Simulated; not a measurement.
# FeN2, a composed functional: a self-consistent calculation at fixed positions

Program: an electronic-structure code (development build), plane waves with its own PAW datasets. The cell is a known structure type with other elements put in, then strained and with its atoms displaced. It was generated, and needn't be a real material.

## Input

Lengths are in Å, energies in eV and positions fractional. Keys for the starting density, mixing and convergence are left out.

```yaml
crystal:
  lattice:
    - [0.060219, 2.384654, 2.361182]
    - [2.442312, 0.014833, 2.406567]
    - [2.453693, 2.441421, 0.003452]
  atoms:
    - { symbol: Fe, position: [0.987885, 0.014118, 0.991606] }
    - { symbol: "N", position: [0.284533, 0.236946, 0.270474] }
    - { symbol: "N", position: [0.773164, 0.712305, 0.761594] }
kpoints:
  mp_grid: { grid: [7, 6, 6], shift: [0.5, 0.5, 0.5] }
magnetization:
  spin_polarized: false
scf:
  occupations: { method: fermi_dirac }
  lower_state_search: "off"
hamiltonian:
  pseudopotentials: { kind: paw }
  xc: { exchange: r2scan, correlation: pbesol }
basis:
  ecutwfc: 500
```

## Result

- Free energy: -5257.5300 eV per cell, -1752.5100 eV per atom (its zero depends on the PAW datasets)
- Energy extrapolated to zero smearing: -5257.4763 eV per cell
- Valence electrons: 26
- k-points at the start of the run: 126
- Spin: not polarised

Electrons near each atom are the smooth valence density's integral over a sphere (radii in Å: Fe 1.40, N 1.02). The spheres may overlap, only waves up to 11 Å⁻¹ are summed, and the values aren't ionic charges.

| Atom | Electrons |
|---|---|
| Fe 1 | 16.41 |
| N 2 | 4.66 |
| N 3 | 4.65 |

Long-wave Fourier components of the smooth valence density, as its integral over the cell times exp(-iG·r), in electrons:

| h k l | d, Å | Re | Im |
|---|---|---|---|
| 1 1 1 | 2.803 | 11.7 | 0.34 |
| 0 0 1 | 2.797 | 10.7 | 0.60 |
| 0 1 0 | 2.781 | 10.3 | -1.05 |
| 1 0 0 | 2.711 | 10.4 | 0.87 |
| 0 1 1 | 2.417 | 4.58 | -0.67 |
| 1 0 1 | 2.405 | 4.67 | 2.76 |
| 1 1 0 | 2.381 | 4.55 | -0.01 |
| 1 1 2 | 1.731 | 10.0 | 0.02 |
| 1 2 1 | 1.714 | 9.90 | -0.25 |
| 0 1 -1 | 1.708 | 9.71 | -0.26 |
| 1 -1 0 | 1.680 | 9.31 | 0.24 |
| 1 0 -1 | 1.679 | 9.58 | -0.06 |
| 2 1 1 | 1.677 | 9.41 | 0.00 |
| 1 2 2 | 1.473 | 5.26 | 0.00 |

This state isn't known to be the ground state.
